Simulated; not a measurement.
# ZnAgF3, PBE: a self-consistent calculation at fixed positions

Program: an electronic-structure code (development build), plane waves with its own PAW datasets. The cell is strained, with displaced atoms. It was generated, and needn't be a real material.

## Input

Lengths are in Å, energies in eV and positions fractional. Keys for the starting density, mixing and convergence are left out.

```yaml
crystal:
  lattice:
    - [3.869744, 0.056978, -0.014919]
    - [0.056978, 3.953369, -0.127491]
    - [-0.014919, -0.127491, 4.027175]
  atoms:
    - { symbol: Zn, position: [0.498834, 0.444428, 0.491599] }
    - { symbol: Ag, position: [0.979179, 0.982665, 0.007519] }
    - { symbol: F, position: [0.521985, 0.51046, 0.993228] }
    - { symbol: F, position: [0.012873, 0.522878, 0.500671] }
    - { symbol: F, position: [0.507976, 0.007437, 0.508962] }
kpoints:
  mp_grid: { grid: [5, 5, 5], shift: [0.5, 0.5, 0.0] }
magnetization:
  spin_polarized: false
scf:
  occupations: { method: fermi_dirac }
  lower_state_search: "off"
hamiltonian:
  pseudopotentials: { kind: paw }
  xc: pbe
basis:
  ecutwfc: 420
```

## Result

- Free energy: -13334.3665 eV per cell, -2666.8733 eV per atom (its zero depends on the PAW datasets)
- Energy extrapolated to zero smearing: -13334.3664 eV per cell
- Valence electrons: 52
- k-points at the start of the run: 63
- Spin: not polarised

Electrons near each atom are the smooth valence density's integral over a sphere (radii in Å: Zn 1.40, Ag 1.40, F 0.96). The spheres may overlap, only waves up to 11 Å⁻¹ are summed, and the values aren't ionic charges.

| Atom | Electrons |
|---|---|
| Zn 1 | 12.30 |
| Ag 2 | 17.71 |
| F 3 | 6.71 |
| F 4 | 6.73 |
| F 5 | 6.77 |

Long-wave Fourier components of the smooth valence density, as its integral over the cell times exp(-iG·r), in electrons:

| h k l | d, Å | Re | Im |
|---|---|---|---|
| 0 0 1 | 4.021 | -0.77 | -0.57 |
| 0 1 0 | 3.946 | -0.25 | -0.64 |
| 1 0 0 | 3.869 | -0.90 | 2.49 |
| 0 1 -1 | 2.911 | 14.7 | 4.13 |
| 1 1 0 | 2.803 | 14.1 | 6.33 |
| 1 0 -1 | 2.796 | 14.7 | 3.16 |
| 1 0 1 | 2.779 | 14.7 | 1.88 |
| 0 1 1 | 2.731 | 13.9 | 3.75 |
| 1 -1 0 | 2.724 | 14.1 | -3.11 |
| 1 1 -1 | 2.355 | 16.7 | -1.62 |
| 1 -1 1 | 2.298 | 16.9 | 1.67 |
| 1 1 1 | 2.248 | 16.4 | -3.38 |
| 1 -1 -1 | 2.215 | 16.4 | 3.41 |
| 0 0 2 | 2.010 | 27.0 | -0.26 |

This state isn't known to be the ground state.
